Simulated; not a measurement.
# Er2, PBE: a self-consistent calculation at fixed positions

Program: an electronic-structure code (development build), plane waves with its own PAW datasets. The system is an isolated atom, molecule or cluster in a periodic box.

## Input

Lengths are in Å, energies in eV and positions fractional. Keys for the starting density, mixing and convergence are left out.

```yaml
crystal:
  lattice:
    - [8.236555, 0.0, 0.0]
    - [0.0, 10.225697, 0.0]
    - [0.0, 0.0, 10.518197]
  atoms:
    - { symbol: Er, position: [0.533771, 0.937862, 0.296232] }
    - { symbol: Er, position: [0.88817, 0.064946, 0.199302] }
kpoints:
  mp_grid: { grid: [1, 1, 1], shift: [0.0, 0.0, 0.0] }
magnetization:
  spin_polarized: false
scf:
  occupations: { method: fermi_dirac }
  lower_state_search: "off"
hamiltonian:
  pseudopotentials: { kind: paw }
  xc: pbe
basis:
  ecutwfc: 420
```

## Result

- Free energy: -24168.1178 eV per cell, -12084.0589 eV per atom (its zero depends on the PAW datasets)
- Energy extrapolated to zero smearing: -24167.5272 eV per cell
- Valence electrons: 44
- k-points at the start of the run: 1
- Spin: not polarised

Electrons near each atom are the smooth valence density's integral over a sphere (radii in Å: Er 1.40). The spheres may overlap, only waves up to 11 Å⁻¹ are summed, and the values aren't ionic charges.

| Atom | Electrons |
|---|---|
| Er 1 | 19.96 |
| Er 2 | 19.96 |

Long-wave Fourier components of the smooth valence density, as its integral over the cell times exp(-iG·r), in electrons:

| h k l | d, Å | Re | Im |
|---|---|---|---|
| 0 0 1 | 10.518 | 0.56 | -40.0 |
| 0 1 0 | 10.226 | 38.5 | -0.34 |
| 1 0 0 | 8.237 | -4.39 | 17.6 |
| 0 1 1 | 7.332 | 0.21 | -39.9 |
| 0 1 -1 | 7.332 | 0.69 | 30.4 |
| 1 0 1 | 6.485 | 26.3 | 6.98 |
| 1 0 -1 | 6.485 | -5.82 | -1.37 |
| 1 1 0 | 6.415 | -0.53 | 2.21 |
| 1 -1 0 | 6.415 | -7.47 | 28.8 |
| 1 1 1 | 5.476 | 13.1 | 3.34 |
| 1 1 -1 | 5.476 | 8.94 | 2.02 |
| 1 -1 1 | 5.476 | 33.5 | 9.20 |
| 1 -1 -1 | 5.476 | -19.3 | -4.73 |
| 0 0 2 | 5.259 | -30.5 | -0.86 |

This state isn't known to be the ground state.
